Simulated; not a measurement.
# Zn5La, r2SCAN: a self-consistent calculation at fixed positions

Program: an electronic-structure code (development build), plane waves with its own PAW datasets. The cell is strained, with displaced atoms. It was generated, and needn't be a real material.

## Input

Lengths are in Å, energies in eV and positions fractional. Keys for the starting density, mixing and convergence are left out.

```yaml
crystal:
  lattice:
    - [2.763551, 4.614595, -0.083908]
    - [-2.709352, 4.583303, -0.090763]
    - [0.005338, -0.078521, 4.140891]
  atoms:
    - { symbol: Zn, position: [0.311744, 0.356742, 0.000717] }
    - { symbol: Zn, position: [0.671734, 0.66076, 0.000331] }
    - { symbol: La, position: [0.004241, 0.989457, 0.989617] }
    - { symbol: Zn, position: [0.499952, 0.502612, 0.496126] }
    - { symbol: Zn, position: [0.496266, 0.007416, 0.497259] }
    - { symbol: Zn, position: [0.991284, 0.505391, 0.498491] }
kpoints:
  mp_grid: { grid: [4, 4, 4], shift: [0.0, 0.0, 0.5] }
magnetization:
  spin_polarized: false
scf:
  occupations: { method: methfessel_paxton, width: 0.0289 }
  lower_state_search: "off"
hamiltonian:
  pseudopotentials: { kind: paw }
  xc: r2scan
basis:
  ecutwfc: 500
```

## Result

- Free energy: -22894.9200 eV per cell, -3815.8200 eV per atom (its zero depends on the PAW datasets)
- Energy extrapolated to zero smearing: -22894.9198 eV per cell
- Valence electrons: 71
- k-points at the start of the run: 32
- Spin: not polarised

Electrons near each atom are the smooth valence density's integral over a sphere (radii in Å: Zn 1.40, La 1.40). The spheres may overlap, only waves up to 11 Å⁻¹ are summed, and the values aren't ionic charges.

| Atom | Electrons |
|---|---|
| Zn 1 | 11.49 |
| Zn 2 | 11.50 |
| La 3 | 8.19 |
| Zn 4 | 11.50 |
| Zn 5 | 11.44 |
| Zn 6 | 11.48 |

Long-wave Fourier components of the smooth valence density, as its integral over the cell times exp(-iG·r), in electrons:

| h k l | d, Å | Re | Im |
|---|---|---|---|
| 1 0 0 | 4.727 | -11.9 | -0.33 |
| 0 1 0 | 4.678 | -15.0 | 1.16 |
| 1 1 0 | 4.596 | -13.3 | 0.17 |
| 0 0 1 | 4.139 | -3.71 | -0.17 |
| 1 0 -1 | 3.140 | 5.55 | -1.35 |
| 1 1 -1 | 3.135 | 4.33 | -0.01 |
| 0 1 -1 | 3.134 | 2.92 | 0.36 |
| 1 0 1 | 3.088 | 5.39 | -0.20 |
| 0 1 1 | 3.067 | 2.70 | 1.23 |
| 1 1 1 | 3.019 | 4.05 | 0.61 |
| 1 -1 0 | 2.736 | 10.9 | 0.24 |
| 2 1 0 | 2.687 | 11.0 | 0.34 |
| 1 2 0 | 2.660 | 10.8 | 0.12 |
| 2 0 0 | 2.363 | 14.8 | 0.06 |

This state isn't known to be the ground state.
